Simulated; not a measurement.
# Zn13Co, r2SCAN: a self-consistent calculation at fixed positions

Program: an electronic-structure code (development build), plane waves with its own PAW datasets. The cell is strained, with displaced atoms. It was generated, and needn't be a real material.

## Input

Lengths are in Å, energies in eV and positions fractional. Keys for the starting density, mixing and convergence are left out.

```yaml
crystal:
  lattice:
    - [3.637492, 3.767868, 3.961565]
    - [3.635879, -3.771063, 3.966053]
    - [3.008936, 0.003021, -4.002614]
  atoms:
    - { symbol: Zn, position: [0.376326, 0.751947, 0.277347] }
    - { symbol: Zn, position: [0.223433, 0.666295, 0.675498] }
    - { symbol: Zn, position: [0.616432, 0.211379, 0.58771] }
    - { symbol: Zn, position: [0.761993, 0.369185, 0.345347] }
    - { symbol: Co, position: [0.054929, 0.930608, 0.511567] }
    - { symbol: Zn, position: [0.429927, 0.949056, 0.732097] }
    - { symbol: Zn, position: [0.028942, 0.64964, 0.203119] }
    - { symbol: Zn, position: [0.631373, 0.032562, 0.236603] }
    - { symbol: Zn, position: [0.972897, 0.37731, 0.820485] }
    - { symbol: Zn, position: [0.204771, 0.196265, 0.330325] }
    - { symbol: Zn, position: [0.8116, 0.775236, 0.678738] }
    - { symbol: Zn, position: [0.574927, 0.642659, 0.978147] }
    - { symbol: Zn, position: [0.388086, 0.4271, 0.148798] }
    - { symbol: Zn, position: [0.93224, 0.993814, 0.969604] }
kpoints:
  mp_grid: { grid: [3, 3, 4], shift: [0.0, 0.0, 0.5] }
magnetization:
  spin_polarized: false
scf:
  occupations: { method: methfessel_paxton, width: 0.2211 }
  lower_state_search: "off"
hamiltonian:
  pseudopotentials: { kind: paw }
  xc: r2scan
basis:
  ecutwfc: 500
```

## Result

- Free energy: -48358.9953 eV per cell, -3454.2139 eV per atom (its zero depends on the PAW datasets)
- Energy extrapolated to zero smearing: -48358.9944 eV per cell
- Valence electrons: 173
- k-points at the start of the run: 18
- Spin: not polarised

Electrons near each atom are the smooth valence density's integral over a sphere (radii in Å: Zn 1.40, Co 1.39). The spheres may overlap, only waves up to 11 Å⁻¹ are summed, and the values aren't ionic charges.

| Atom | Electrons |
|---|---|
| Zn 1 | 12.09 |
| Zn 2 | 12.05 |
| Zn 3 | 11.82 |
| Zn 4 | 11.53 |
| Co 5 | 17.32 |
| Zn 6 | 11.51 |
| Zn 7 | 11.68 |
| Zn 8 | 11.82 |
| Zn 9 | 11.23 |
| Zn 10 | 11.26 |
| Zn 11 | 11.66 |
| Zn 12 | 11.83 |
| Zn 13 | 11.76 |
| Zn 14 | 11.60 |

Long-wave Fourier components of the smooth valence density, as its integral over the cell times exp(-iG·r), in electrons:

| h k l | d, Å | Re | Im |
|---|---|---|---|
| 0 1 0 | 6.140 | 10.6 | 15.4 |
| 1 0 0 | 6.138 | 4.91 | -0.34 |
| 1 1 0 | 5.289 | 17.2 | 8.22 |
| 0 0 1 | 4.923 | -12.0 | -8.21 |
| 0 1 -1 | 4.059 | -5.92 | -3.64 |
| 1 0 -1 | 4.054 | 0.65 | -3.80 |
| 1 1 -1 | 3.985 | -15.1 | 2.01 |
| 1 -1 0 | 3.769 | -7.34 | -0.84 |
| 1 0 1 | 3.657 | -14.5 | 14.8 |
| 0 1 1 | 3.655 | -28.7 | 13.1 |
| 1 1 1 | 3.314 | -3.69 | -10.8 |
| 1 2 0 | 3.194 | -2.28 | 15.6 |
| 2 1 0 | 3.193 | 0.14 | 1.13 |
| 0 2 0 | 3.070 | -3.38 | 5.75 |

This state isn't known to be the ground state.
